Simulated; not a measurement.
# OsTe6Ca, a composed functional: a self-consistent calculation at fixed positions

Program: an electronic-structure code (development build), plane waves with its own PAW datasets. The cell is a known structure type with other elements put in, then strained and with its atoms displaced. It was generated, and needn't be a real material.

## Input

Lengths are in Å, energies in eV and positions fractional. Keys for the starting density, mixing and convergence are left out.

```yaml
crystal:
  lattice:
    - [6.222942, 0.016458, -0.027024]
    - [-0.761458, 6.15486, -0.053953]
    - [-0.806656, -0.938249, 6.089672]
  atoms:
    - { symbol: Os, position: [0.999218, 0.989922, 0.001658], spin: 2.0 }
    - { symbol: Te, position: [0.717967, 0.789398, 0.080836] }
    - { symbol: Te, position: [0.102869, 0.710509, 0.803591] }
    - { symbol: Te, position: [0.782363, 0.095903, 0.714167] }
    - { symbol: Te, position: [0.307439, 0.203042, 0.898565] }
    - { symbol: Te, position: [0.914424, 0.278957, 0.222334] }
    - { symbol: Te, position: [0.211693, 0.887959, 0.294061] }
    - { symbol: Ca, position: [0.511451, 0.517029, 0.51771] }
kpoints:
  mp_grid: { grid: [3, 3, 3], shift: [0.0, 0.0, 0.0] }
magnetization:
  spin_polarized: true
scf:
  occupations: { method: fermi_dirac }
hamiltonian:
  pseudopotentials: { kind: paw }
  xc:
    exchange: { pbe: { weight: 1.0, kappa: 1.119, mu: 0.1577 } }
    correlation: { pbe: { weight: 1.0, beta: 0.0446 } }
basis:
  ecutwfc: 420
```

## Result

- Free energy: -54730.4160 eV per cell, -6841.3020 eV per atom (its zero depends on the PAW datasets)
- Energy extrapolated to zero smearing: -54730.2862 eV per cell
- Valence electrons: 122
- k-points at the start of the run: 14
- Spin: collinear, with every site's spin moment under 0.01 μB

Electrons near each atom are the smooth valence density's integral over a sphere (radii in Å: Os 1.40, Te 1.40, Ca 1.40). The spheres may overlap, only waves up to 11 Å⁻¹ are summed, and the values aren't ionic charges.

| Atom | Electrons |
|---|---|
| Os 1 | 16.83 |
| Te 2 | 14.49 |
| Te 3 | 14.46 |
| Te 4 | 14.29 |
| Te 5 | 14.19 |
| Te 6 | 14.35 |
| Te 7 | 14.31 |
| Ca 8 | 8.25 |

Long-wave Fourier components of the smooth valence density, as its integral over the cell times exp(-iG·r), in electrons:

| h k l | d, Å | Re | Im |
|---|---|---|---|
| 1 0 0 | 6.104 | 26.9 | 0.13 |
| 0 0 1 | 6.077 | 28.8 | 1.87 |
| 0 1 0 | 6.077 | 28.9 | 2.82 |
| 0 1 -1 | 4.692 | 14.9 | 2.30 |
| 1 0 -1 | 4.683 | 15.1 | 3.99 |
| 1 -1 0 | 4.649 | 12.5 | -0.73 |
| 1 1 0 | 4.030 | 21.3 | 1.90 |
| 1 0 1 | 4.009 | 18.8 | -3.57 |
| 0 1 1 | 3.988 | 21.2 | 1.98 |
| 1 1 -1 | 3.737 | 17.7 | 5.74 |
| 1 -1 1 | 3.703 | 20.1 | -1.92 |
| 1 -1 -1 | 3.682 | 16.9 | -3.13 |
| 1 1 1 | 3.076 | -42.8 | 2.95 |
| 2 0 0 | 3.052 | -11.0 | 0.42 |

This state isn't known to be the ground state.
